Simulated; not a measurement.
# Zn2CaSb2, a composed functional: a self-consistent calculation at fixed positions

Program: an electronic-structure code (development build), plane waves with its own PAW datasets. The cell matches entry 7221359 of the Crystallography Open Database, at 0.997 times its volume per atom.

## Input

Lengths are in Å, energies in eV and positions fractional. Keys for the starting density, mixing and convergence are left out.

```yaml
crystal:
  lattice:
    - [4.436698, 0.0, 0.0]
    - [-2.218349, 3.842295, 0.0]
    - [0.0, 0.0, 7.45677]
  atoms:
    - { symbol: Zn, position: [0.3333, 0.6667, 0.6307] }
    - { symbol: Zn, position: [0.6667, 0.3333, 0.3693] }
    - { symbol: Ca, position: [0.0, 0.0, 0.0] }
    - { symbol: Sb, position: [0.3333, 0.6667, 0.2571] }
    - { symbol: Sb, position: [0.6667, 0.3333, 0.7429] }
kpoints:
  mp_grid: { grid: [3, 3, 2], shift: [0, 0, 0] }
magnetization:
  spin_polarized: false
scf:
  occupations: { method: fermi_dirac }
hamiltonian:
  pseudopotentials: { kind: paw }
  xc:
    exchange: pbe
    correlation: pbe
    exx: { coeff: 0.443, omega: 0.267 }
basis:
  ecutwfc: 420
```

## Result

The hybrid ran on the mesh above. Its free energy and density were then corrected to a 5×5×3 mesh, by adding the change that a PBE run showed between the two meshes.

- Free energy: -21443.3883 eV per cell, -4288.6777 eV per atom (its zero depends on the PAW datasets)
- Valence electrons: 64
- k-points at the start of the run: 8
- Spin: not polarised

Electrons near each atom are the smooth valence density's integral over a sphere (radii in Å: Zn 1.40, Ca 1.40, Sb 1.40). The spheres may overlap, only waves up to 11 Å⁻¹ are summed, and the values aren't ionic charges.

| Atom | Electrons |
|---|---|
| Zn 1 | 11.15 |
| Zn 2 | 11.15 |
| Ca 3 | 8.36 |
| Sb 4 | 13.32 |
| Sb 5 | 13.32 |

Long-wave Fourier components of the smooth valence density, as its integral over the cell times exp(-iG·r), in electrons:

| h k l | d, Å | Re | Im |
|---|---|---|---|
| 0 0 1 | 7.457 | -7.66 | 0.00 |
| 1 0 0 | 3.842 | -13.5 | 0.00 |
| 0 1 0 | 3.842 | -13.5 | 0.00 |
| 1 -1 0 | 3.842 | -13.6 | 0.00 |
| 0 0 2 | 3.728 | -15.8 | 0.00 |
| 0 1 1 | 3.416 | 18.3 | 0.00 |
| 0 1 -1 | 3.416 | 6.94 | 0.00 |
| 1 0 1 | 3.416 | 6.94 | 0.00 |
| 1 0 -1 | 3.416 | 18.3 | 0.00 |
| 1 -1 1 | 3.416 | 18.4 | 0.00 |
| 1 -1 -1 | 3.416 | 6.95 | 0.00 |
| 0 1 2 | 2.676 | 26.0 | 0.00 |
| 0 1 -2 | 2.676 | 1.17 | 0.00 |
| 1 0 2 | 2.676 | 1.17 | 0.00 |

This state isn't known to be the ground state.
